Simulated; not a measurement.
# GaF2N2H4, a composed functional: a self-consistent calculation at fixed positions

Program: an electronic-structure code (development build), plane waves with its own PAW datasets. The cell is a known structure type with other elements put in, then strained and with its atoms displaced. It was generated, and needn't be a real material.

## Input

Lengths are in Å, energies in eV and positions fractional. Keys for the starting density, mixing and convergence are left out.

```yaml
crystal:
  lattice:
    - [0.037512, 3.169737, 0.026198]
    - [5.327185, -1.523134, 0.034108]
    - [1.322161, -0.023368, -4.772213]
  atoms:
    - { symbol: Ga, position: [0.007185, 0.99474, 0.007953] }
    - { symbol: F, position: [0.884353, 0.75335, 0.767154] }
    - { symbol: F, position: [0.132017, 0.235405, 0.277675] }
    - { symbol: "N", position: [0.582422, 0.186444, 0.793079] }
    - { symbol: "N", position: [0.432036, 0.786738, 0.215466] }
    - { symbol: H, position: [0.614598, 0.230594, 0.567478] }
    - { symbol: H, position: [0.391037, 0.784614, 0.431531] }
    - { symbol: H, position: [0.725193, 0.423672, 0.745721] }
    - { symbol: H, position: [0.299034, 0.583222, 0.227705] }
kpoints:
  mp_grid: { grid: [6, 4, 4], shift: [0.0, 0.0, 0.0] }
magnetization:
  spin_polarized: false
scf:
  occupations: { method: tetrahedron }
  lower_state_search: "off"
hamiltonian:
  pseudopotentials: { kind: paw }
  xc: { exchange: r2scan, correlation: pbesol }
basis:
  ecutwfc: 500
```

## Result

- Free energy: -6255.0709 eV per cell, -695.0079 eV per atom (its zero depends on the PAW datasets)
- Valence electrons: 41
- k-points at the start of the run: 52
- Spin: not polarised

Electrons near each atom are the smooth valence density's integral over a sphere (radii in Å: Ga 1.40, F 0.96, N 1.02, H 0.66). The spheres may overlap, only waves up to 11 Å⁻¹ are summed, and the values aren't ionic charges.

| Atom | Electrons |
|---|---|
| Ga 1 | 12.55 |
| F 2 | 6.73 |
| F 3 | 6.71 |
| N 4 | 5.03 |
| N 5 | 5.15 |
| H 6 | 0.83 |
| H 7 | 0.85 |
| H 8 | 0.65 |
| H 9 | 0.84 |

Long-wave Fourier components of the smooth valence density, as its integral over the cell times exp(-iG·r), in electrons:

| h k l | d, Å | Re | Im |
|---|---|---|---|
| 0 1 0 | 5.163 | 13.4 | 0.64 |
| 0 0 1 | 4.783 | 11.2 | -0.54 |
| 0 1 1 | 4.073 | 6.79 | 1.64 |
| 0 1 -1 | 3.128 | 13.0 | 2.16 |
| 1 0 0 | 3.052 | 9.64 | -0.51 |
| 1 -1 0 | 3.007 | 11.1 | -0.76 |
| 1 -1 -1 | 2.656 | -4.54 | 0.02 |
| 1 0 1 | 2.647 | -3.55 | 0.94 |
| 0 2 0 | 2.582 | -6.88 | -0.88 |
| 0 2 1 | 2.566 | 9.87 | 0.44 |
| 1 0 -1 | 2.505 | 17.8 | 0.46 |
| 1 -1 1 | 2.448 | 18.5 | -2.83 |
| 0 1 2 | 2.422 | 9.23 | -0.44 |
| 0 0 2 | 2.392 | -6.25 | 1.97 |

This state isn't known to be the ground state.
